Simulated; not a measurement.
# S4Tl3Ta, PBE with spin-orbit coupling: a self-consistent calculation at fixed positions

Program: an electronic-structure code (development build), plane waves with its own PAW datasets. The cell is strained, with displaced atoms. It was generated, and needn't be a real material.

## Input

Lengths are in Å, energies in eV and positions fractional. Keys for the starting density, mixing and convergence are left out.

```yaml
crystal:
  lattice:
    - [-3.707394, 3.71214, 3.714939]
    - [3.71468, -3.739428, 3.749513]
    - [3.735655, 3.767688, -3.742227]
  atoms:
    - { symbol: S, position: [0.355391, 0.363948, 0.357831] }
    - { symbol: S, position: [0.638618, 0.99625, 0.993648] }
    - { symbol: S, position: [0.99867, 0.998296, 0.643639] }
    - { symbol: S, position: [0.006721, 0.63949, 0.995826] }
    - { symbol: Tl, position: [0.991872, 0.49886, 0.501034] }
    - { symbol: Tl, position: [0.496983, 0.004634, 0.492378] }
    - { symbol: Tl, position: [0.514299, 0.500535, 0.008192] }
    - { symbol: Ta, position: [0.004921, 0.000388, 0.001252] }
kpoints:
  mp_grid: { grid: [4, 4, 4], shift: [0.0, 0.0, 0.5] }
magnetization:
  noncollinear: true
  spin_orbit: true
scf:
  occupations: { method: fermi_dirac }
hamiltonian:
  pseudopotentials: { kind: paw_fr }
  xc: pbe
basis:
  ecutwfc: 420
```

## Result

- Free energy: -48007.7067 eV per cell, -6000.9633 eV per atom (its zero depends on the PAW datasets)
- Energy extrapolated to zero smearing: -48007.7067 eV per cell
- Valence electrons: 76
- k-points at the start of the run: 32
- Spin: spinor wavefunctions, with every site's spin moment under 0.01 μB

Electrons near each atom are the smooth valence density's integral over a sphere (radii in Å: S 1.32, Tl 1.40, Ta 1.40). The spheres may overlap, only waves up to 11 Å⁻¹ are summed, and the values aren't ionic charges.

| Atom | Electrons |
|---|---|
| S 1 | 5.34 |
| S 2 | 5.32 |
| S 3 | 5.34 |
| S 4 | 5.34 |
| Tl 5 | 11.19 |
| Tl 6 | 11.19 |
| Tl 7 | 11.19 |
| Ta 8 | 11.38 |

Long-wave Fourier components of the smooth valence density, as the integral over the cell of the density times exp(-iG·r), in electrons:

| h k l | d, Å | Re | Im |
|---|---|---|---|
| 0 1 -1 | 5.303 | 3.42 | 0.19 |
| 0 0 1 | 5.298 | 3.29 | -0.69 |
| 0 1 0 | 5.278 | 3.05 | -0.15 |
| 1 0 -1 | 5.268 | 3.38 | -0.96 |
| 1 0 0 | 5.264 | 3.24 | 0.69 |
| 1 -1 0 | 5.258 | 3.00 | -1.68 |
| 1 -1 1 | 3.740 | 24.3 | -0.42 |
| 1 1 -1 | 3.732 | 24.5 | -0.41 |
| 1 -1 -1 | 3.725 | 24.1 | 0.11 |
| 0 1 -2 | 3.065 | -1.71 | 5.33 |
| 1 1 -2 | 3.057 | -1.55 | 7.26 |
| 1 0 -2 | 3.054 | -1.73 | 7.54 |
| 0 2 -1 | 3.053 | -1.78 | -5.93 |
| 1 0 1 | 3.052 | -1.85 | 7.67 |

This state isn't known to be the ground state.
